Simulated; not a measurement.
# BiMgSn4, r2SCAN0: a self-consistent calculation at fixed positions

Program: an electronic-structure code (development build), plane waves with its own PAW datasets. The cell is a crystal's, with a point defect. It was generated, and needn't be a real material.

## Input

Lengths are in Å, energies in eV and positions fractional. Keys for the starting density, mixing and convergence are left out.

```yaml
crystal:
  lattice:
    - [-0.007125, 3.880603, 3.888667]
    - [3.969204, -0.014111, 3.895653]
    - [3.941221, 3.859607, 0.013871]
  atoms:
    - { symbol: Bi, position: [0.946389, 0.053963, 0.978392] }
    - { symbol: Mg, position: [0.292545, 0.213045, 0.202884] }
    - { symbol: Sn, position: [0.571966, 0.65528, 0.659082] }
    - { symbol: Sn, position: [0.133084, 0.690073, 0.646976] }
    - { symbol: Sn, position: [0.620173, 0.639739, 0.099844] }
    - { symbol: Sn, position: [0.573687, 0.140987, 0.649107] }
kpoints:
  mp_grid: { grid: [2, 2, 2], shift: [0, 0, 0] }
magnetization:
  spin_polarized: false
scf:
  occupations: { method: fermi_dirac }
hamiltonian:
  pseudopotentials: { kind: paw }
  xc: r2scan0
basis:
  ecutwfc: 500
```

## Result

The hybrid ran on the mesh above. Its free energy and density were then corrected to a 4×4×4 mesh, by adding the change that an r2SCAN run showed between the two meshes.

- Free energy: -38480.7617 eV per cell, -6413.4603 eV per atom (its zero depends on the PAW datasets)
- Valence electrons: 81
- k-points at the start of the run: 8
- Spin: not polarised

Electrons near each atom are the smooth valence density's integral over a sphere (radii in Å: Bi 1.40, Mg 1.40, Sn 1.40). The spheres may overlap, only waves up to 11 Å⁻¹ are summed, and the values aren't ionic charges.

| Atom | Electrons |
|---|---|
| Bi 1 | 13.00 |
| Mg 2 | 8.99 |
| Sn 3 | 12.84 |
| Sn 4 | 12.80 |
| Sn 5 | 12.69 |
| Sn 6 | 12.67 |

Long-wave Fourier components of the smooth valence density, as its integral over the cell times exp(-iG·r), in electrons:

| h k l | d, Å | Re | Im |
|---|---|---|---|
| 0 1 0 | 4.529 | 2.30 | 7.13 |
| 1 0 0 | 4.519 | -11.7 | 4.55 |
| 1 1 1 | 4.508 | -7.51 | -1.92 |
| 0 0 1 | 4.487 | 3.37 | 13.4 |
| 0 1 1 | 3.959 | -4.14 | -4.18 |
| 1 1 0 | 3.885 | 5.16 | -0.88 |
| 1 0 1 | 3.877 | 3.89 | 4.19 |
| 1 -1 0 | 2.782 | 11.6 | 0.15 |
| 1 2 1 | 2.780 | 9.70 | -2.45 |
| 1 0 -1 | 2.765 | 10.8 | 5.43 |
| 1 1 2 | 2.757 | 11.2 | 0.06 |
| 2 1 1 | 2.747 | 14.2 | 9.60 |
| 0 1 -1 | 2.742 | 13.0 | -4.00 |
| 0 2 1 | 2.388 | 14.7 | -0.20 |

This state isn't known to be the ground state.
